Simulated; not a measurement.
# Sn2CrK, r2SCAN: a self-consistent calculation at fixed positions

Program: an electronic-structure code (development build), plane waves with its own PAW datasets. The cell is a known structure type with other elements put in, then strained and with its atoms displaced. It was generated, and needn't be a real material.

## Input

Lengths are in Å, energies in eV and positions fractional. Keys for the starting density, mixing and convergence are left out.

```yaml
crystal:
  lattice:
    - [0.132553, 3.726437, -0.066422]
    - [3.103722, -1.748413, 0.040767]
    - [-1.005837, 1.954176, -7.423643]
  atoms:
    - { symbol: Sn, position: [0.71095, 0.791398, 0.202112] }
    - { symbol: Sn, position: [0.244519, 0.337839, 0.827613] }
    - { symbol: Cr, position: [0.396975, 0.939809, 0.026331] }
    - { symbol: K, position: [0.997022, 0.481183, 0.532804] }
kpoints:
  mp_grid: { grid: [6, 6, 3], shift: [0.5, 0.0, 0.0] }
magnetization:
  spin_polarized: false
scf:
  occupations: { method: fermi_dirac, width: 0.0563 }
  lower_state_search: "off"
hamiltonian:
  pseudopotentials: { kind: paw }
  xc: r2scan
basis:
  ecutwfc: 500
```

## Result

- Free energy: -16998.2614 eV per cell, -4249.5653 eV per atom (its zero depends on the PAW datasets)
- Energy extrapolated to zero smearing: -16998.2461 eV per cell
- Valence electrons: 51
- k-points at the start of the run: 54
- Spin: not polarised

Electrons near each atom are the smooth valence density's integral over a sphere (radii in Å: Sn 1.40, Cr 1.40, K 1.40). The spheres may overlap, only waves up to 11 Å⁻¹ are summed, and the values aren't ionic charges.

| Atom | Electrons |
|---|---|
| Sn 1 | 12.60 |
| Sn 2 | 12.61 |
| Cr 3 | 13.91 |
| K 4 | 8.01 |

Long-wave Fourier components of the smooth valence density, as its integral over the cell times exp(-iG·r), in electrons:

| h k l | d, Å | Re | Im |
|---|---|---|---|
| 0 0 1 | 7.384 | 14.7 | -1.42 |
| 0 0 2 | 3.692 | 2.05 | -3.29 |
| 1 0 0 | 3.261 | -4.38 | -6.26 |
| 1 0 1 | 3.197 | 1.21 | -2.89 |
| 0 1 0 | 3.129 | 1.60 | 4.03 |
| 1 -1 1 | 3.093 | 0.56 | 0.05 |
| 0 1 -1 | 3.047 | -2.33 | 11.6 |
| 1 -1 0 | 2.968 | -0.17 | 6.42 |
| 1 0 -1 | 2.807 | -25.1 | -11.0 |
| 1 -1 2 | 2.750 | -23.2 | -1.05 |
| 0 1 1 | 2.740 | 24.5 | -4.62 |
| 1 0 2 | 2.689 | 7.37 | -4.99 |
| 0 1 -2 | 2.583 | -5.62 | 5.23 |
| 1 -1 -1 | 2.507 | 1.32 | 0.47 |

This state isn't known to be the ground state.
